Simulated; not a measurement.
# Lu2Te2O2, a composed functional: a self-consistent calculation at fixed positions

Program: an electronic-structure code (development build), plane waves with its own PAW datasets. The cell is a known structure type with other elements put in, at an estimated volume, with no exact symmetry. It was generated, and needn't be a real material.

## Input

Lengths are in Å, energies in eV and positions fractional. Keys for the starting density, mixing and convergence are left out.

```yaml
crystal:
  lattice:
    - [3.86929772, 0.04228076, -0.07384986]
    - [0.04228076, 3.98994634, 0.04707121]
    - [-0.13504094, 0.0860755, 7.33807346]
  atoms:
    - { symbol: Lu, position: [0.214534, 0.249959, 0.178416] }
    - { symbol: Lu, position: [0.728364, 0.75316, 0.820128] }
    - { symbol: Te, position: [0.264862, 0.259209, 0.648672] }
    - { symbol: Te, position: [0.7553, 0.739194, 0.373445] }
    - { symbol: O, position: [0.768309, 0.239875, 0.015296] }
    - { symbol: O, position: [0.248878, 0.800168, 0.015099] }
kpoints:
  mp_grid: { grid: [5, 5, 3], shift: [0.0, 0.0, 0.5] }
magnetization:
  spin_polarized: false
scf:
  occupations: { method: fermi_dirac }
  lower_state_search: "off"
hamiltonian:
  pseudopotentials: { kind: paw }
  xc: { exchange: r2scan, correlation: pbesol }
basis:
  ecutwfc: 500
```

## Result

- Free energy: -44666.9982 eV per cell, -7444.4997 eV per atom (its zero depends on the PAW datasets)
- Energy extrapolated to zero smearing: -44666.9465 eV per cell
- Valence electrons: 94
- k-points at the start of the run: 38
- Spin: not polarised

Electrons near each atom are the smooth valence density's integral over a sphere (radii in Å: Lu 1.40, Te 1.40, O 0.95). The spheres may overlap, only waves up to 11 Å⁻¹ are summed, and the values aren't ionic charges.

| Atom | Electrons |
|---|---|
| Lu 1 | 23.01 |
| Lu 2 | 22.80 |
| Te 3 | 14.22 |
| Te 4 | 14.17 |
| O 5 | 5.72 |
| O 6 | 5.69 |

Long-wave Fourier components of the smooth valence density, as its integral over the cell times exp(-iG·r), in electrons:

| h k l | d, Å | Re | Im |
|---|---|---|---|
| 0 0 1 | 7.333 | 12.8 | 0.27 |
| 0 1 0 | 3.988 | 0.88 | -0.27 |
| 1 0 0 | 3.867 | 1.61 | 0.31 |
| 0 0 2 | 3.666 | -17.4 | -1.73 |
| 0 1 1 | 3.540 | -14.7 | -1.35 |
| 1 0 -1 | 3.475 | 18.6 | 5.88 |
| 0 1 -1 | 3.469 | 20.3 | -1.70 |
| 1 0 1 | 3.368 | -15.1 | -8.18 |
| 1 1 0 | 2.807 | -41.5 | -6.12 |
| 1 -1 0 | 2.746 | 40.8 | 4.36 |
| 0 1 2 | 2.732 | -40.5 | 1.79 |
| 1 0 -2 | 2.712 | 41.3 | 5.49 |
| 0 1 -2 | 2.667 | 42.9 | 2.11 |
| 1 1 -1 | 2.631 | 8.16 | -2.57 |

This state isn't known to be the ground state.
